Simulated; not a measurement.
# S3TeIn, PBE: a self-consistent calculation at fixed positions

Program: an electronic-structure code (development build), plane waves with its own PAW datasets. The cell is a crystal's, with a point defect. It was generated, and needn't be a real material.

## Input

Lengths are in Å, energies in eV and positions fractional. Keys for the starting density, mixing and convergence are left out.

```yaml
crystal:
  lattice:
    - [1.955079, 3.471892, 0.025971]
    - [-2.03925, 3.520488, -0.013672]
    - [-1.915234, 1.20688, 9.984969]
  atoms:
    - { symbol: S, position: [0.414199, 0.223853, 0.17834] }
    - { symbol: S, position: [0.654917, 0.782118, 0.787973] }
    - { symbol: Te, position: [0.238573, 0.512333, 0.67291] }
    - { symbol: In, position: [0.783316, 0.45881, 0.335107] }
    - { symbol: S, position: [0.035548, 0.967301, 0.009852] }
kpoints:
  mp_grid: { grid: [5, 5, 2], shift: [0.5, 0.0, 0.0] }
magnetization:
  spin_polarized: true
scf:
  occupations: { method: fermi_dirac }
hamiltonian:
  pseudopotentials: { kind: paw }
  xc: pbe
basis:
  ecutwfc: 420
```

## Result

- Free energy: -15281.3215 eV per cell, -3056.2643 eV per atom (its zero depends on the PAW datasets)
- Energy extrapolated to zero smearing: -15281.2528 eV per cell
- Valence electrons: 47
- k-points at the start of the run: 26
- Spin: collinear
- Total spin moment of the cell: about -0.9 μB

Electrons near each atom are the smooth valence density's integral over a sphere (radii in Å: S 1.32, Te 1.40, In 1.40). The spheres may overlap, only waves up to 11 Å⁻¹ are summed, and the values aren't ionic charges. The spin moments are the program's own, from other spheres that don't overlap.

| Atom | Electrons | Spin moment, μB |
|---|---|---|
| S 1 | 5.04 | -0.14 |
| S 2 | 5.18 | -0.02 |
| Te 3 | 14.02 | 0.01 |
| In 4 | 11.26 | -0.01 |
| S 5 | 4.86 | -0.59 |

Long-wave Fourier components of the smooth valence density, as its integral over the cell times exp(-iG·r), in electrons:

| h k l | d, Å | Re | Im |
|---|---|---|---|
| 0 0 1 | 10.001 | -3.87 | 2.83 |
| 0 0 2 | 5.001 | -14.4 | -3.46 |
| 0 1 1 | 3.474 | 4.09 | -1.53 |
| 1 1 0 | 3.470 | -1.38 | 3.17 |
| 0 1 0 | 3.424 | -14.2 | -0.76 |
| 1 0 0 | 3.417 | 1.09 | -1.89 |
| 1 1 1 | 3.407 | -11.6 | -1.28 |
| 0 0 3 | 3.334 | 16.3 | -3.49 |
| 1 0 -1 | 3.332 | -11.8 | 0.18 |
| 1 1 -1 | 3.164 | 13.6 | 1.40 |
| 0 1 2 | 3.156 | 10.1 | 1.34 |
| 1 0 1 | 3.143 | 11.7 | -0.33 |
| 0 1 -1 | 3.046 | 18.2 | 2.72 |
| 1 1 2 | 3.025 | 21.8 | -1.91 |

This state isn't known to be the ground state.
